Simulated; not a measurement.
# Nd2Ti2S2O5, PBE: a self-consistent calculation at fixed positions

Program: an electronic-structure code (development build), plane waves with its own PAW datasets. The cell matches entry 7110441 of the Crystallography Open Database, at 0.982 times its volume per atom.

## Input

Lengths are in Å, energies in eV and positions fractional. Keys for the starting density, mixing and convergence are left out.

```yaml
crystal:
  lattice:
    - [0.0, 3.825729, 0.0]
    - [3.825729, 0.0, 0.0]
    - [1.912865, 1.912865, -11.462278]
  atoms:
    - { symbol: Nd, position: [0.33419, 0.33419, 0.33162] }
    - { symbol: Nd, position: [0.66581, 0.66581, 0.66838] }
    - { symbol: Ti, position: [0.07759, 0.07759, 0.84482] }
    - { symbol: Ti, position: [0.92241, 0.92241, 0.15518] }
    - { symbol: S, position: [0.20314, 0.20314, 0.59372] }
    - { symbol: S, position: [0.79686, 0.79686, 0.40628] }
    - { symbol: O, position: [0.5969, 0.0969, 0.8062] }
    - { symbol: O, position: [0.0969, 0.5969, 0.8062] }
    - { symbol: O, position: [0.4031, 0.9031, 0.1938] }
    - { symbol: O, position: [0.9031, 0.4031, 0.1938] }
    - { symbol: O, position: [0.0, 0.0, 0.0] }
kpoints:
  mp_grid: { grid: [5, 5, 2], shift: [0.0, 0.0, 0.5] }
magnetization:
  spin_polarized: false
scf:
  occupations: { method: fermi_dirac }
  lower_state_search: "off"
hamiltonian:
  pseudopotentials: { kind: paw }
  xc: pbe
basis:
  ecutwfc: 420
```

## Result

- Free energy: -24318.5374 eV per cell, -2210.7761 eV per atom (its zero depends on the PAW datasets)
- Energy extrapolated to zero smearing: -24317.9368 eV per cell
- Valence electrons: 94
- k-points at the start of the run: 15
- Spin: not polarised

Electrons near each atom are the smooth valence density's integral over a sphere (radii in Å: Nd 1.40, Ti 1.40, S 1.32, O 0.95). The spheres may overlap, only waves up to 11 Å⁻¹ are summed, and the values aren't ionic charges.

| Atom | Electrons |
|---|---|
| Nd 1 | 11.56 |
| Nd 2 | 11.56 |
| Ti 3 | 12.02 |
| Ti 4 | 12.02 |
| S 5 | 5.44 |
| S 6 | 5.44 |
| O 7 | 5.73 |
| O 8 | 5.73 |
| O 9 | 5.73 |
| O 10 | 5.73 |
| O 11 | 5.78 |

Long-wave Fourier components of the smooth valence density, as its integral over the cell times exp(-iG·r), in electrons:

| h k l | d, Å | Re | Im |
|---|---|---|---|
| 0 0 1 | 11.462 | 4.55 | 0.00 |
| 0 0 2 | 5.731 | -26.4 | 0.00 |
| 0 0 3 | 3.821 | -10.6 | 0.00 |
| 0 1 0 | 3.773 | 13.5 | 0.00 |
| 0 1 1 | 3.773 | 13.5 | 0.00 |
| 1 0 0 | 3.773 | 13.5 | 0.00 |
| 1 0 1 | 3.773 | 13.5 | 0.00 |
| 0 1 2 | 3.421 | 16.6 | 0.00 |
| 1 0 2 | 3.421 | 16.6 | 0.00 |
| 0 1 -1 | 3.421 | 16.6 | 0.00 |
| 1 0 -1 | 3.421 | 16.6 | 0.00 |
| 0 1 3 | 2.937 | -7.23 | 0.00 |
| 0 1 -2 | 2.937 | -7.23 | 0.00 |
| 1 0 3 | 2.937 | -7.23 | 0.00 |

This state isn't known to be the ground state.
